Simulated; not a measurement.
# As2Eu2Pd2, PBE: a self-consistent calculation at fixed positions

Program: an electronic-structure code (development build), plane waves with its own PAW datasets. The cell is a known structure type with other elements put in, then strained and with its atoms displaced. It was generated, and needn't be a real material.

## Input

Lengths are in Å, energies in eV and positions fractional. Keys for the starting density, mixing and convergence are left out.

```yaml
crystal:
  lattice:
    - [4.098881, -0.056487, -0.005812]
    - [-2.09836, 3.612998, -0.078944]
    - [-0.011129, -0.18096, 7.99201]
  atoms:
    - { symbol: As, position: [0.345278, 0.684371, 0.249245] }
    - { symbol: As, position: [0.683239, 0.357621, 0.748272] }
    - { symbol: Eu, position: [0.988866, 0.99069, 0.000476] }
    - { symbol: Eu, position: [0.968359, 0.988125, 0.495805] }
    - { symbol: Pd, position: [0.326711, 0.655797, 0.739375] }
    - { symbol: Pd, position: [0.655008, 0.316084, 0.239578] }
kpoints:
  mp_grid: { grid: [5, 5, 3], shift: [0.0, 0.0, 0.0] }
magnetization:
  spin_polarized: false
scf:
  occupations: { method: fermi_dirac }
  lower_state_search: "off"
hamiltonian:
  pseudopotentials: { kind: paw }
  xc: pbe
basis:
  ecutwfc: 420
```

## Result

- Free energy: -41183.6300 eV per cell, -6863.9383 eV per atom (its zero depends on the PAW datasets)
- Energy extrapolated to zero smearing: -41182.7986 eV per cell
- Valence electrons: 100
- k-points at the start of the run: 38
- Spin: not polarised

Electrons near each atom are the smooth valence density's integral over a sphere (radii in Å: As 1.40, Eu 1.40, Pd 1.40). The spheres may overlap, only waves up to 11 Å⁻¹ are summed, and the values aren't ionic charges.

| Atom | Electrons |
|---|---|
| As 1 | 14.58 |
| As 2 | 14.57 |
| Eu 3 | 14.80 |
| Eu 4 | 14.80 |
| Pd 5 | 17.70 |
| Pd 6 | 17.70 |

Long-wave Fourier components of the smooth valence density, as its integral over the cell times exp(-iG·r), in electrons:

| h k l | d, Å | Re | Im |
|---|---|---|---|
| 0 0 1 | 7.986 | -0.10 | -0.45 |
| 0 0 2 | 3.993 | -27.4 | -3.49 |
| 1 -1 0 | 3.600 | -2.25 | 1.47 |
| 0 1 0 | 3.581 | -2.05 | 1.89 |
| 1 0 0 | 3.515 | -2.51 | 3.14 |
| 0 1 -1 | 3.325 | 3.81 | 3.20 |
| 1 -1 1 | 3.306 | -2.84 | -1.32 |
| 1 -1 -1 | 3.258 | 2.94 | -3.60 |
| 1 0 -1 | 3.248 | -2.62 | -2.64 |
| 0 1 1 | 3.213 | -3.29 | -6.04 |
| 1 0 1 | 3.187 | 2.82 | 2.51 |
| 0 1 -2 | 2.728 | 37.6 | -1.12 |
| 1 -1 2 | 2.700 | 37.0 | 3.18 |
| 1 0 -2 | 2.672 | 36.8 | 0.17 |

This state isn't known to be the ground state.
